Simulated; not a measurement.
# Li15Cl16, r2SCAN: a self-consistent calculation at fixed positions

Program: an electronic-structure code (development build), plane waves with its own PAW datasets. The cell is a crystal's, with a point defect. It was generated, and needn't be a real material.

## Input

Lengths are in Å, energies in eV and positions fractional. Keys for the starting density, mixing and convergence are left out.

```yaml
crystal:
  lattice:
    - [-5.19178844, 5.19178844, 5.19178844]
    - [5.19178844, -5.19178844, 5.19178844]
    - [5.19178844, 5.19178844, -5.19178844]
  atoms:
    - { symbol: Li, position: [0.0, 0.25, 0.75] }
    - { symbol: Li, position: [0.0, 0.5, 0.5] }
    - { symbol: Li, position: [0.0, 0.75, 0.25] }
    - { symbol: Li, position: [0.25, 0.0, 0.75] }
    - { symbol: Li, position: [0.25, 0.25, 0.5] }
    - { symbol: Li, position: [0.25, 0.5, 0.25] }
    - { symbol: Li, position: [0.25, 0.75, 0.0] }
    - { symbol: Li, position: [0.5, 0.0, 0.5] }
    - { symbol: Li, position: [0.5, 0.25, 0.25] }
    - { symbol: Li, position: [0.5, 0.5, 0.0] }
    - { symbol: Li, position: [0.5, 0.75, 0.75] }
    - { symbol: Li, position: [0.75, 0.0, 0.25] }
    - { symbol: Li, position: [0.75, 0.25, 0.0] }
    - { symbol: Li, position: [0.75, 0.5, 0.75] }
    - { symbol: Li, position: [0.75, 0.75, 0.5] }
    - { symbol: Cl, position: [0.5, 0.5, 0.5] }
    - { symbol: Cl, position: [0.5, 0.75, 0.25] }
    - { symbol: Cl, position: [0.5, 0.0, 0.0] }
    - { symbol: Cl, position: [0.5, 0.25, 0.75] }
    - { symbol: Cl, position: [0.75, 0.5, 0.25] }
    - { symbol: Cl, position: [0.75, 0.75, 0.0], spin: 0.1667 }
    - { symbol: Cl, position: [0.75, 0.0, 0.75], spin: 0.1667 }
    - { symbol: Cl, position: [0.75, 0.25, 0.5] }
    - { symbol: Cl, position: [0.0, 0.5, 0.0] }
    - { symbol: Cl, position: [0.0, 0.75, 0.75], spin: 0.1667 }
    - { symbol: Cl, position: [0.0, 0.0, 0.5] }
    - { symbol: Cl, position: [0.0, 0.25, 0.25], spin: 0.1667 }
    - { symbol: Cl, position: [0.25, 0.5, 0.75] }
    - { symbol: Cl, position: [0.25, 0.75, 0.5] }
    - { symbol: Cl, position: [0.25, 0.0, 0.25], spin: 0.1667 }
    - { symbol: Cl, position: [0.25, 0.25, 0.0], spin: 0.1667 }
kpoints:
  mp_grid: { grid: [3, 3, 3], shift: [0.5, 0.5, 0.5] }
magnetization:
  spin_polarized: true
scf:
  occupations: { method: fermi_dirac }
hamiltonian:
  pseudopotentials: { kind: paw }
  xc: r2scan
basis:
  ecutwfc: 500
```

## Result

- Free energy: -20474.2296 eV per cell, -660.4590 eV per atom (its zero depends on the PAW datasets)
- Energy extrapolated to zero smearing: -20474.0627 eV per cell
- Valence electrons: 157
- k-points at the start of the run: 4
- Spin: collinear, with every site's spin moment under 0.01 μB

Electrons near each atom are the smooth valence density's integral over a sphere (radii in Å: Li 1.40, Cl 1.28). The spheres may overlap, only waves up to 11 Å⁻¹ are summed, and the values aren't ionic charges.

| Atom | Electrons |
|---|---|
| Li 1 | 2.57 |
| Li 2 | 2.58 |
| Li 3 | 2.57 |
| Li 4 | 2.57 |
| Li 5 | 2.57 |
| Li 6 | 2.57 |
| Li 7 | 2.57 |
| Li 8 | 2.58 |
| Li 9 | 2.57 |
| Li 10 | 2.58 |
| Li 11 | 2.57 |
| Li 12 | 2.57 |
| Li 13 | 2.57 |
| Li 14 | 2.57 |
| Li 15 | 2.57 |
| Cl 16 | 6.26 |
| Cl 17 | 6.26 |
| Cl 18 | 6.26 |
| Cl 19 | 6.26 |
| Cl 20 | 6.26 |
| Cl 21 | 6.21 |
| Cl 22 | 6.21 |
| Cl 23 | 6.26 |
| Cl 24 | 6.26 |
| Cl 25 | 6.21 |
| Cl 26 | 6.26 |
| Cl 27 | 6.21 |
| Cl 28 | 6.26 |
| Cl 29 | 6.26 |
| Cl 30 | 6.21 |
| Cl 31 | 6.21 |

Long-wave Fourier components of the smooth valence density, as its integral over the cell times exp(-iG·r), in electrons:

| h k l | d, Å | Re | Im |
|---|---|---|---|
| 0 0 1 | 7.342 | -2.52 | 0.00 |
| 0 1 0 | 7.342 | -2.52 | 0.00 |
| 0 1 -1 | 7.342 | -2.52 | 0.00 |
| 1 0 0 | 7.342 | -2.52 | 0.00 |
| 1 0 -1 | 7.342 | -2.52 | 0.00 |
| 1 -1 0 | 7.342 | -2.52 | 0.00 |
| 1 1 -1 | 5.192 | -2.24 | 0.00 |
| 1 -1 1 | 5.192 | -2.24 | 0.00 |
| 1 -1 -1 | 5.192 | -2.24 | 0.00 |
| 0 1 1 | 4.239 | -2.13 | 0.00 |
| 0 1 -2 | 4.239 | -2.13 | 0.00 |
| 0 2 -1 | 4.239 | -2.13 | 0.00 |
| 1 0 1 | 4.239 | -2.13 | 0.00 |
| 1 0 -2 | 4.239 | -2.13 | 0.00 |

This state isn't known to be the ground state.
